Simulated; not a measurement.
# F2I2Cu2S2, PBE +U: a self-consistent calculation at fixed positions

Program: an electronic-structure code (development build), plane waves with its own PAW datasets. The cell is a known structure type with other elements put in, at an estimated volume. It was generated, and needn't be a real material.

## Input

Lengths are in Å, energies in eV and positions fractional. Keys for the starting density, mixing and convergence are left out.

```yaml
crystal:
  lattice:
    - [4.112227, 0.0, 0.0]
    - [0.0, 4.112227, 0.0]
    - [0.0, 0.0, 8.999207]
  atoms:
    - { symbol: F, position: [0.25, 0.75, 0.5] }
    - { symbol: F, position: [0.75, 0.25, 0.5] }
    - { symbol: I, position: [0.25, 0.25, 0.1708] }
    - { symbol: I, position: [0.75, 0.75, 0.8292] }
    - { symbol: Cu, position: [0.25, 0.75, 0.0] }
    - { symbol: Cu, position: [0.75, 0.25, 0.0] }
    - { symbol: S, position: [0.25, 0.25, 0.6646] }
    - { symbol: S, position: [0.75, 0.75, 0.3354] }
kpoints:
  mp_grid: { grid: [5, 5, 2], shift: [0.0, 0.0, 0.0] }
magnetization:
  spin_polarized: true
scf:
  occupations: { method: fermi_dirac }
hamiltonian:
  pseudopotentials: { kind: paw }
  xc: pbe
  hubbard:
    projectors: all-electron-ortho-atomic
    sites: [{ species: Cu, l: d, u_eff: 3.84 }]
    double_counting: amf
total_charge: -2
basis:
  ecutwfc: 420
```

## Result

- Free energy: -31671.8761 eV per cell, -3958.9845 eV per atom (its zero depends on the PAW datasets)
- Energy extrapolated to zero smearing: -31671.7965 eV per cell
- Valence electrons: 100
- k-points at the start of the run: 12
- Spin: collinear
- Total spin moment of the cell: about 3.9 μB

Electrons near each atom are the smooth valence density's integral over a sphere (radii in Å: F 0.96, I 1.40, Cu 1.40, S 1.32). The spheres may overlap, only waves up to 11 Å⁻¹ are summed, and the values aren't ionic charges. The spin moments are the program's own, from other spheres that don't overlap.

| Atom | Electrons | Spin moment, μB |
|---|---|---|
| F 1 | 6.58 | 0.39 |
| F 2 | 6.58 | 0.39 |
| I 3 | 15.34 | 0.07 |
| I 4 | 15.34 | 0.07 |
| Cu 5 | 18.76 | 0.06 |
| Cu 6 | 18.76 | 0.06 |
| S 7 | 5.02 | 1.00 |
| S 8 | 5.02 | 1.00 |

Long-wave Fourier components of the smooth valence density, as its integral over the cell times exp(-iG·r), in electrons:

| h k l | d, Å | Re | Im |
|---|---|---|---|
| 0 0 1 | 8.999 | 32.4 | 0.00 |
| 0 0 2 | 4.500 | 27.9 | 0.00 |
| 0 1 1 | 3.740 | -14.7 | 0.00 |
| 0 1 -1 | 3.740 | 14.7 | 0.00 |
| 1 0 1 | 3.740 | -14.7 | 0.00 |
| 1 0 -1 | 3.740 | 14.7 | 0.00 |
| 0 1 2 | 3.035 | -21.7 | 0.00 |
| 0 1 -2 | 3.035 | 21.7 | 0.00 |
| 1 0 2 | 3.035 | -21.7 | 0.00 |
| 1 0 -2 | 3.035 | 21.7 | 0.00 |
| 0 0 3 | 3.000 | 3.20 | 0.00 |
| 1 1 0 | 2.908 | 15.0 | 0.00 |
| 1 -1 0 | 2.908 | -15.0 | 0.00 |
| 1 1 1 | 2.767 | 10.8 | 0.00 |

This state isn't known to be the ground state.
